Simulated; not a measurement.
# Sb2Rb2Mn2, PBE with spin-orbit coupling: a self-consistent calculation at fixed positions

Program: an electronic-structure code (development build), plane waves with its own PAW datasets. The cell is strained, with displaced atoms. It was generated, and needn't be a real material.

## Input

Lengths are in Å, energies in eV and positions fractional. Keys for the starting density, mixing and convergence are left out.

```yaml
crystal:
  lattice:
    - [4.766611, -0.051881, 0.048421]
    - [-0.051881, 4.744437, 0.124899]
    - [0.086598, 0.223371, 8.576435]
  atoms:
    - { symbol: Sb, position: [0.012607, 0.486686, 0.161899] }
    - { symbol: Sb, position: [0.492863, 0.974079, 0.818105] }
    - { symbol: Rb, position: [0.938387, 0.526652, 0.645822] }
    - { symbol: Rb, position: [0.501735, 0.97804, 0.354196] }
    - { symbol: Mn, position: [0.008891, 0.971492, 0.001705], spin: 4.5, spin_axis: [0.01009, 0.02603, 0.99961] }
    - { symbol: Mn, position: [0.478001, 0.545759, 0.984819], spin: 4.5, spin_axis: [0.01009, 0.02603, 0.99961] }
kpoints:
  mp_grid: { grid: [4, 4, 2], shift: [0.5, 0.0, 0.5] }
magnetization:
  noncollinear: true
  spin_orbit: true
scf:
  occupations: { method: gaussian, width: 0.0841 }
hamiltonian:
  pseudopotentials: { kind: paw_fr }
  xc: pbe
basis:
  ecutwfc: 420
```

## Result

- Free energy: -27308.1668 eV per cell, -4551.3611 eV per atom (its zero depends on the PAW datasets)
- Energy extrapolated to zero smearing: -27308.1668 eV per cell
- Valence electrons: 78
- k-points at the start of the run: 32
- Spin: spinor wavefunctions
- Total spin moment of the cell: about (0.0, 0.0, 0.0) μB

Electrons near each atom are the smooth valence density's integral over a sphere (radii in Å: Sb 1.40, Rb 1.40, Mn 1.40). The spheres may overlap, only waves up to 11 Å⁻¹ are summed, and the values aren't ionic charges. The spin moments are the program's own, under a smooth weight round each atom that overlaps its neighbours', so an atom can show some of a neighbour's spin and they needn't add up to the total.

| Atom | Electrons | Spin moment (x, y, z), μB |
|---|---|---|
| Sb 1 | 13.25 | 0.00, 0.00, 0.00 |
| Sb 2 | 13.30 | 0.00, 0.01, 0.02 |
| Rb 3 | 7.48 | 0.00, 0.00, 0.00 |
| Rb 4 | 7.46 | 0.00, 0.00, 0.00 |
| Mn 5 | 14.02 | -0.78, -1.16, -3.37 |
| Mn 6 | 14.14 | 0.77, 1.14, 3.31 |

Long-wave Fourier components of the smooth valence density, as the integral over the cell of the density times exp(-iG·r), in electrons:

| h k l | d, Å | Re | Im |
|---|---|---|---|
| 0 0 1 | 8.566 | 31.9 | 2.04 |
| 1 0 0 | 4.765 | -0.40 | -1.50 |
| 0 1 0 | 4.739 | 0.22 | 8.72 |
| 0 0 2 | 4.283 | 8.46 | 0.45 |
| 0 1 1 | 4.242 | -3.88 | 14.3 |
| 1 0 1 | 4.202 | -0.19 | -16.7 |
| 1 0 -1 | 4.127 | 3.43 | 7.82 |
| 0 1 -1 | 4.057 | 1.93 | -4.47 |
| 1 -1 0 | 3.399 | -7.57 | 2.97 |
| 1 1 0 | 3.323 | -6.77 | -3.96 |
| 0 1 2 | 3.264 | -3.77 | 26.1 |
| 1 0 2 | 3.219 | 3.86 | -28.1 |
| 1 -1 -1 | 3.184 | 14.3 | 3.50 |
| 1 1 1 | 3.153 | 20.0 | 0.42 |

This state isn't known to be the ground state.
